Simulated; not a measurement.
# Sr3Cr2O8, a composed functional: a self-consistent calculation at fixed positions

Program: an electronic-structure code (development build), plane waves with its own PAW datasets. The cell matches entry 2002131 of the Crystallography Open Database, at 0.997 times its volume per atom.

## Input

Lengths are in Å, energies in eV and positions fractional. Keys for the starting density, mixing and convergence are left out.

```yaml
crystal:
  lattice:
    - [2.778048, 4.811716, 0.0]
    - [-2.778048, 4.811716, 0.0]
    - [0.0, -3.207811, 6.733174]
  atoms:
    - { symbol: Sr, position: [0.0, 0.0, 0.0] }
    - { symbol: Sr, position: [0.203, 0.203, 0.609] }
    - { symbol: Sr, position: [0.797, 0.797, 0.391] }
    - { symbol: Cr, position: [0.405, 0.405, 0.215] }
    - { symbol: Cr, position: [0.595, 0.595, 0.785] }
    - { symbol: O, position: [0.323, 0.323, 0.969] }
    - { symbol: O, position: [0.677, 0.677, 0.031] }
    - { symbol: O, position: [0.733, 0.225, 0.691] }
    - { symbol: O, position: [0.733, 0.733, 0.691] }
    - { symbol: O, position: [0.225, 0.733, 0.691] }
    - { symbol: O, position: [0.267, 0.775, 0.309] }
    - { symbol: O, position: [0.775, 0.267, 0.309] }
    - { symbol: O, position: [0.267, 0.267, 0.309] }
kpoints:
  mp_grid: { grid: [4, 4, 3], shift: [0.5, 0.5, 0.5] }
magnetization:
  spin_polarized: false
scf:
  occupations: { method: fermi_dirac, width: 0.0105 }
  lower_state_search: "off"
hamiltonian:
  pseudopotentials: { kind: paw }
  xc: { exchange: { slater: 0.57, b88: 0.43 }, correlation: pbesol }
basis:
  ecutwfc: 420
```

## Result

- Free energy: -21579.5924 eV per cell, -1659.9686 eV per atom (its zero depends on the PAW datasets)
- Energy extrapolated to zero smearing: -21579.5904 eV per cell
- Valence electrons: 106
- k-points at the start of the run: 16
- Spin: not polarised

Electrons near each atom are the smooth valence density's integral over a sphere (radii in Å: Sr 1.40, Cr 1.40, O 0.95). The spheres may overlap, only waves up to 11 Å⁻¹ are summed, and the values aren't ionic charges.

| Atom | Electrons |
|---|---|
| Sr 1 | 8.01 |
| Sr 2 | 8.07 |
| Sr 3 | 8.07 |
| Cr 4 | 15.85 |
| Cr 5 | 15.85 |
| O 6 | 5.68 |
| O 7 | 5.68 |
| O 8 | 5.63 |
| O 9 | 5.63 |
| O 10 | 5.63 |
| O 11 | 5.63 |
| O 12 | 5.63 |
| O 13 | 5.63 |

Long-wave Fourier components of the smooth valence density, as its integral over the cell times exp(-iG·r), in electrons:

| h k l | d, Å | Re | Im |
|---|---|---|---|
| 0 0 1 | 6.733 | -0.31 | 0.00 |
| 0 1 0 | 4.681 | -13.4 | 0.00 |
| 1 0 0 | 4.681 | -13.4 | 0.00 |
| 1 1 -1 | 4.681 | -13.4 | 0.00 |
| 0 1 -1 | 4.344 | 7.54 | 0.00 |
| 1 0 -1 | 4.344 | 7.54 | 0.00 |
| 1 1 0 | 4.344 | 7.54 | 0.00 |
| 1 1 -2 | 3.484 | -16.5 | 0.00 |
| 0 1 1 | 3.484 | -16.5 | 0.00 |
| 1 0 1 | 3.484 | -16.5 | 0.00 |
| 0 0 2 | 3.367 | -22.9 | 0.00 |
| 0 1 -2 | 3.094 | 20.3 | 0.00 |
| 1 0 -2 | 3.094 | 20.3 | 0.00 |
| 1 1 1 | 3.094 | 20.3 | 0.00 |

This state isn't known to be the ground state.
